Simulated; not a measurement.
# B2O6Li2Cd2, a composed functional: a self-consistent calculation at fixed positions

Program: an electronic-structure code (development build), plane waves with its own PAW datasets. The cell is strained, with displaced atoms. It was generated, and needn't be a real material.

## Input

Lengths are in Å, energies in eV and positions fractional. Keys for the starting density, mixing and convergence are left out.

```yaml
crystal:
  lattice:
    - [1.987389, 4.02158, 2.552407]
    - [6.177301, -7.1e-05, -0.046367]
    - [0.006477, 0.203052, -5.247936]
  atoms:
    - { symbol: B, position: [0.205209, 0.740322, 0.938728] }
    - { symbol: B, position: [0.794591, 0.254393, 0.061371] }
    - { symbol: O, position: [0.373838, 0.819981, 0.847678] }
    - { symbol: O, position: [0.59942, 0.186127, 0.123161] }
    - { symbol: O, position: [0.284399, 0.704878, 0.260498] }
    - { symbol: O, position: [0.713544, 0.296611, 0.753411] }
    - { symbol: Li, position: [0.438008, 0.34219, 0.361307] }
    - { symbol: Li, position: [0.593155, 0.667217, 0.656984] }
    - { symbol: Cd, position: [0.138671, 0.222256, 0.729131] }
    - { symbol: Cd, position: [0.829366, 0.771822, 0.209986] }
    - { symbol: O, position: [0.04792, 0.32762, 0.276608] }
    - { symbol: O, position: [0.927737, 0.667173, 0.705874] }
kpoints:
  mp_grid: { grid: [5, 3, 4], shift: [0.0, 0.0, 0.0] }
magnetization:
  spin_polarized: false
scf:
  occupations: { method: cold, width: 0.2374 }
  lower_state_search: "off"
hamiltonian:
  pseudopotentials: { kind: paw }
  xc: { exchange: { rpw86: 0.57, rpbe: 0.43 }, correlation: vwn5 }
basis:
  ecutwfc: 420
```

## Result

- Free energy: -20905.0584 eV per cell, -1742.0882 eV per atom (its zero depends on the PAW datasets)
- Energy extrapolated to zero smearing: -20905.0584 eV per cell
- Valence electrons: 88
- k-points at the start of the run: 31
- Spin: not polarised

Electrons near each atom are the smooth valence density's integral over a sphere (radii in Å: B 1.15, O 0.95, Li 1.40, Cd 1.40). The spheres may overlap, only waves up to 11 Å⁻¹ are summed, and the values aren't ionic charges.

| Atom | Electrons |
|---|---|
| B 1 | 3.98 |
| B 2 | 4.49 |
| O 3 | 5.92 |
| O 4 | 5.90 |
| O 5 | 5.79 |
| O 6 | 5.86 |
| Li 7 | 4.07 |
| Li 8 | 4.80 |
| Cd 9 | 18.76 |
| Cd 10 | 18.76 |
| O 11 | 5.78 |
| O 12 | 5.73 |

Long-wave Fourier components of the smooth valence density, as its integral over the cell times exp(-iG·r), in electrons:

| h k l | d, Å | Re | Im |
|---|---|---|---|
| 0 1 0 | 5.562 | -1.47 | -0.02 |
| 0 0 1 | 4.533 | 6.90 | 1.07 |
| 1 1 0 | 4.331 | -14.3 | -3.29 |
| 1 0 -1 | 4.322 | -20.0 | 2.78 |
| 1 0 0 | 4.118 | 14.3 | 2.27 |
| 0 1 1 | 3.983 | 25.2 | 5.15 |
| 1 1 -1 | 3.897 | -21.2 | 2.36 |
| 0 1 -1 | 3.179 | -13.1 | 3.11 |
| 1 -1 -1 | 3.074 | -5.18 | -1.74 |
| 1 2 0 | 2.984 | -14.5 | -3.22 |
| 1 -1 0 | 2.781 | 7.68 | 0.74 |
| 0 2 0 | 2.781 | -45.8 | -0.74 |
| 1 1 1 | 2.691 | 23.5 | 5.05 |
| 0 2 1 | 2.654 | 2.94 | 1.39 |

This state isn't known to be the ground state.
